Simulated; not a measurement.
# YRh3B, a composed functional: a self-consistent calculation at fixed positions

Program: an electronic-structure code (development build), plane waves with its own PAW datasets. The cell is strained, with displaced atoms. It was generated, and needn't be a real material.

## Input

Lengths are in Å, energies in eV and positions fractional. Keys for the starting density, mixing and convergence are left out.

```yaml
crystal:
  lattice:
    - [4.130719, -0.021147, -0.005231]
    - [-0.021147, 4.146514, 0.133936]
    - [-0.005231, 0.133936, 4.228835]
  atoms:
    - { symbol: "Y", position: [0.973893, 0.979896, 0.009503] }
    - { symbol: Rh, position: [0.99485, 0.496985, 0.536237] }
    - { symbol: Rh, position: [0.504063, 0.997123, 0.494468] }
    - { symbol: Rh, position: [0.50487, 0.497633, 0.029001] }
    - { symbol: B, position: [0.460271, 0.492188, 0.482965] }
kpoints:
  mp_grid: { grid: [3, 3, 3], shift: [0, 0, 0] }
magnetization:
  spin_polarized: false
scf:
  occupations: { method: fermi_dirac, width: 0.0244 }
hamiltonian:
  pseudopotentials: { kind: paw }
  xc:
    exchange: pbe
    correlation: pbe
    exx: [{ coeff: 0.218, omega: 0.893 }, { coeff: 0.042 }]
basis:
  ecutwfc: 420
```

## Result

The hybrid ran on the mesh above. Its free energy and density were then corrected to a 4×4×4 mesh, by adding the change that a PBE run showed between the two meshes.

- Free energy: -23224.3409 eV per cell, -4644.8682 eV per atom (its zero depends on the PAW datasets)
- Valence electrons: 65
- k-points at the start of the run: 14
- Spin: not polarised

Electrons near each atom are the smooth valence density's integral over a sphere (radii in Å: Y 1.40, Rh 1.40, B 1.15). The spheres may overlap, only waves up to 11 Å⁻¹ are summed, and the values aren't ionic charges.

| Atom | Electrons |
|---|---|
| Y 1 | 9.01 |
| Rh 2 | 16.57 |
| Rh 3 | 16.55 |
| Rh 4 | 16.56 |
| B 5 | 3.59 |

Long-wave Fourier components of the smooth valence density, as its integral over the cell times exp(-iG·r), in electrons:

| h k l | d, Å | Re | Im |
|---|---|---|---|
| 0 0 1 | 4.222 | -7.97 | -0.54 |
| 0 1 0 | 4.140 | -8.07 | 0.60 |
| 1 0 0 | 4.131 | -8.04 | 1.84 |
| 0 1 1 | 3.055 | -4.27 | -0.39 |
| 1 0 -1 | 2.956 | -3.85 | -3.63 |
| 1 0 1 | 2.950 | -3.84 | 5.47 |
| 1 -1 0 | 2.939 | -4.17 | 0.33 |
| 1 1 0 | 2.909 | -4.40 | 1.25 |
| 0 1 -1 | 2.866 | -4.35 | 1.48 |
| 1 -1 -1 | 2.467 | 29.2 | 2.93 |
| 1 1 1 | 2.446 | 28.9 | -2.54 |
| 1 -1 1 | 2.361 | 27.7 | -4.15 |
| 1 1 -1 | 2.349 | 27.2 | 4.43 |
| 0 0 2 | 2.111 | 24.1 | -5.49 |

This state isn't known to be the ground state.
